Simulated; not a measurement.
# CsHgN3O6, a composed functional: a self-consistent calculation at fixed positions

Program: an electronic-structure code (development build), plane waves with its own PAW datasets. The cell matches entry 1010350 of the Crystallography Open Database, at 1.004 times its volume per atom.

## Input

Lengths are in Å, energies in eV and positions fractional. Keys for the starting density, mixing and convergence are left out.

```yaml
crystal:
  lattice:
    - [5.482602, 0.0, 0.0]
    - [0.0, 5.482602, 0.0]
    - [0.0, 0.0, 5.482602]
  atoms:
    - { symbol: Cs, position: [0.0, 0.0, 0.0] }
    - { symbol: Hg, position: [0.5, 0.5, 0.5] }
    - { symbol: "N", position: [0.0, 0.5, 0.5] }
    - { symbol: "N", position: [0.5, 0.0, 0.5] }
    - { symbol: "N", position: [0.5, 0.5, 0.0] }
    - { symbol: O, position: [0.0, 0.24, 0.5] }
    - { symbol: O, position: [0.0, 0.76, 0.5] }
    - { symbol: O, position: [0.5, 0.0, 0.24] }
    - { symbol: O, position: [0.5, 0.0, 0.76] }
    - { symbol: O, position: [0.24, 0.5, 0.0] }
    - { symbol: O, position: [0.76, 0.5, 0.0] }
kpoints:
  mp_grid: { grid: [4, 4, 4], shift: [0.5, 0.5, 0.5] }
magnetization:
  spin_polarized: false
scf:
  occupations: { method: gaussian, width: 0.1735 }
  lower_state_search: "off"
hamiltonian:
  pseudopotentials: { kind: paw }
  xc: { exchange: r2scan, correlation: pbe }
basis:
  ecutwfc: 500
```

## Result

- Free energy: -24050.5340 eV per cell, -2186.4122 eV per atom (its zero depends on the PAW datasets)
- Energy extrapolated to zero smearing: -24050.3975 eV per cell
- Valence electrons: 80
- k-points at the start of the run: 4
- Spin: not polarised

Electrons near each atom are the smooth valence density's integral over a sphere (radii in Å: Cs 1.40, Hg 1.40, N 1.02, O 0.95). The spheres may overlap, only waves up to 11 Å⁻¹ are summed, and the values aren't ionic charges.

| Atom | Electrons |
|---|---|
| Cs 1 | 6.73 |
| Hg 2 | 18.44 |
| N 3 | 4.96 |
| N 4 | 4.96 |
| N 5 | 4.96 |
| O 6 | 5.54 |
| O 7 | 5.54 |
| O 8 | 5.54 |
| O 9 | 5.54 |
| O 10 | 5.54 |
| O 11 | 5.54 |

Long-wave Fourier components of the smooth valence density, as its integral over the cell times exp(-iG·r), in electrons:

| h k l | d, Å | Re | Im |
|---|---|---|---|
| 0 0 1 | 5.483 | -14.4 | 0.00 |
| 0 1 0 | 5.483 | -14.4 | 0.00 |
| 1 0 0 | 5.483 | -14.4 | 0.00 |
| 0 1 1 | 3.877 | 5.88 | 0.00 |
| 0 1 -1 | 3.877 | 5.88 | 0.00 |
| 1 0 1 | 3.877 | 5.88 | 0.00 |
| 1 0 -1 | 3.877 | 5.88 | 0.00 |
| 1 1 0 | 3.877 | 5.88 | 0.00 |
| 1 -1 0 | 3.877 | 5.88 | 0.00 |
| 1 1 1 | 3.165 | -1.79 | 0.00 |
| 1 1 -1 | 3.165 | -1.79 | 0.00 |
| 1 -1 1 | 3.165 | -1.79 | 0.00 |
| 1 -1 -1 | 3.165 | -1.79 | 0.00 |
| 0 0 2 | 2.741 | 30.3 | 0.00 |

This state isn't known to be the ground state.
